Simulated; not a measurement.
# Tm2Bi4Ni2, a composed functional: a self-consistent calculation at fixed positions

Program: an electronic-structure code (development build), plane waves with its own PAW datasets. The cell is a known structure type with other elements put in, then strained and with its atoms displaced. It was generated, and needn't be a real material.

## Input

Lengths are in Å, energies in eV and positions fractional. Keys for the starting density, mixing and convergence are left out.

```yaml
crystal:
  lattice:
    - [4.16682, 0.052546, -0.139602]
    - [0.052546, 4.192868, -0.015387]
    - [-0.354185, -0.039037, 10.985482]
  atoms:
    - { symbol: Tm, position: [0.241248, 0.237497, 0.243694] }
    - { symbol: Tm, position: [0.749294, 0.744198, 0.764222] }
    - { symbol: Bi, position: [0.748129, 0.249994, 0.005439] }
    - { symbol: Bi, position: [0.261368, 0.742524, 0.001197] }
    - { symbol: Bi, position: [0.730023, 0.729829, 0.336464] }
    - { symbol: Bi, position: [0.24192, 0.250379, 0.662018] }
    - { symbol: Ni, position: [0.744962, 0.252001, 0.495941] }
    - { symbol: Ni, position: [0.258917, 0.746014, 0.498921] }
kpoints:
  mp_grid: { grid: [4, 4, 2], shift: [0.5, 0.0, 0.0] }
magnetization:
  spin_polarized: false
scf:
  occupations: { method: fermi_dirac }
  lower_state_search: "off"
hamiltonian:
  pseudopotentials: { kind: paw }
  xc:
    exchange: { pbe: { weight: 1.0, kappa: 0.902, mu: 0.1365 } }
    correlation: { pbe: { weight: 1.0, beta: 0.0687 } }
basis:
  ecutwfc: 420
```

## Result

- Free energy: -86210.0914 eV per cell, -10776.2614 eV per atom (its zero depends on the PAW datasets)
- Energy extrapolated to zero smearing: -86209.6694 eV per cell
- Valence electrons: 142
- k-points at the start of the run: 16
- Spin: not polarised

Electrons near each atom are the smooth valence density's integral over a sphere (radii in Å: Tm 1.40, Bi 1.40, Ni 1.38). The spheres may overlap, only waves up to 11 Å⁻¹ are summed, and the values aren't ionic charges.

| Atom | Electrons |
|---|---|
| Tm 1 | 20.88 |
| Tm 2 | 20.87 |
| Bi 3 | 13.02 |
| Bi 4 | 13.01 |
| Bi 5 | 13.04 |
| Bi 6 | 13.01 |
| Ni 7 | 17.38 |
| Ni 8 | 17.35 |

Long-wave Fourier components of the smooth valence density, as its integral over the cell times exp(-iG·r), in electrons:

| h k l | d, Å | Re | Im |
|---|---|---|---|
| 0 0 1 | 10.967 | -18.8 | -1.30 |
| 0 0 2 | 5.484 | 6.21 | 1.93 |
| 0 1 0 | 4.192 | -1.66 | -0.06 |
| 1 0 0 | 4.159 | -2.08 | -0.01 |
| 1 0 -1 | 3.976 | 19.1 | 0.54 |
| 0 1 -1 | 3.923 | 20.0 | 2.00 |
| 0 1 1 | 3.908 | -18.4 | 0.02 |
| 1 0 1 | 3.807 | -17.2 | 1.46 |
| 0 0 3 | 3.656 | 1.64 | -1.84 |
| 1 0 -2 | 3.424 | 17.8 | 1.59 |
| 0 1 -2 | 3.340 | 18.6 | 1.27 |
| 0 1 2 | 3.321 | -20.8 | -1.09 |
| 1 0 2 | 3.214 | -21.6 | -1.36 |
| 1 1 0 | 2.990 | -3.84 | -5.35 |

This state isn't known to be the ground state.
